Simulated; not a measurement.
# ZrGaNi2, BLYP: a self-consistent calculation at fixed positions

Program: an electronic-structure code (development build), plane waves with its own PAW datasets. The cell is strained, with displaced atoms. It was generated, and needn't be a real material.

## Input

Lengths are in Å, energies in eV and positions fractional. Keys for the starting density, mixing and convergence are left out.

```yaml
crystal:
  lattice:
    - [0.034541, 3.15645, 3.133719]
    - [3.074853, 0.025312, 3.142948]
    - [3.054083, 3.14491, 0.046081]
  atoms:
    - { symbol: Zr, position: [0.497784, 0.446985, 0.541138] }
    - { symbol: Ga, position: [0.07327, 0.91103, 0.006565] }
    - { symbol: Ni, position: [0.334993, 0.269637, 0.257591] }
    - { symbol: Ni, position: [0.703013, 0.608203, 0.849898] }
kpoints:
  mp_grid: { grid: [5, 5, 5], shift: [0.0, 0.0, 0.0] }
magnetization:
  spin_polarized: false
scf:
  occupations: { method: fermi_dirac }
  lower_state_search: "off"
hamiltonian:
  pseudopotentials: { kind: paw }
  xc: blyp
basis:
  ecutwfc: 420
```

## Result

- Free energy: -19686.4976 eV per cell, -4921.6244 eV per atom (its zero depends on the PAW datasets)
- Energy extrapolated to zero smearing: -19686.4568 eV per cell
- Valence electrons: 61
- k-points at the start of the run: 63
- Spin: not polarised

Electrons near each atom are the smooth valence density's integral over a sphere (radii in Å: Zr 1.40, Ga 1.40, Ni 1.38). The spheres may overlap, only waves up to 11 Å⁻¹ are summed, and the values aren't ionic charges.

| Atom | Electrons |
|---|---|
| Zr 1 | 10.33 |
| Ga 2 | 12.39 |
| Ni 3 | 18.14 |
| Ni 4 | 18.09 |

Long-wave Fourier components of the smooth valence density, as the integral over the cell of the density times exp(-iG·r), in electrons:

| h k l | d, Å | Re | Im |
|---|---|---|---|
| 1 1 1 | 3.620 | 20.3 | -1.36 |
| 0 1 0 | 3.581 | -11.6 | -2.41 |
| 1 0 0 | 3.566 | -10.0 | -3.12 |
| 0 0 1 | 3.549 | 11.0 | -1.39 |
| 1 0 1 | 3.138 | -10.6 | 6.25 |
| 1 1 0 | 3.115 | -1.10 | -1.35 |
| 0 1 1 | 3.047 | -12.9 | 3.79 |
| 2 1 1 | 2.224 | 21.9 | -4.73 |
| 1 2 1 | 2.198 | 18.4 | 8.70 |
| 0 1 -1 | 2.198 | 21.1 | 16.7 |
| 1 1 2 | 2.191 | 30.4 | -8.98 |
| 1 -1 0 | 2.181 | 27.1 | -18.2 |
| 1 0 -1 | 2.159 | 26.8 | 1.68 |
| 2 1 2 | 1.897 | -8.56 | 4.51 |

This state isn't known to be the ground state. Spin polarisation was switched off, and a magnetic state may lie much lower.
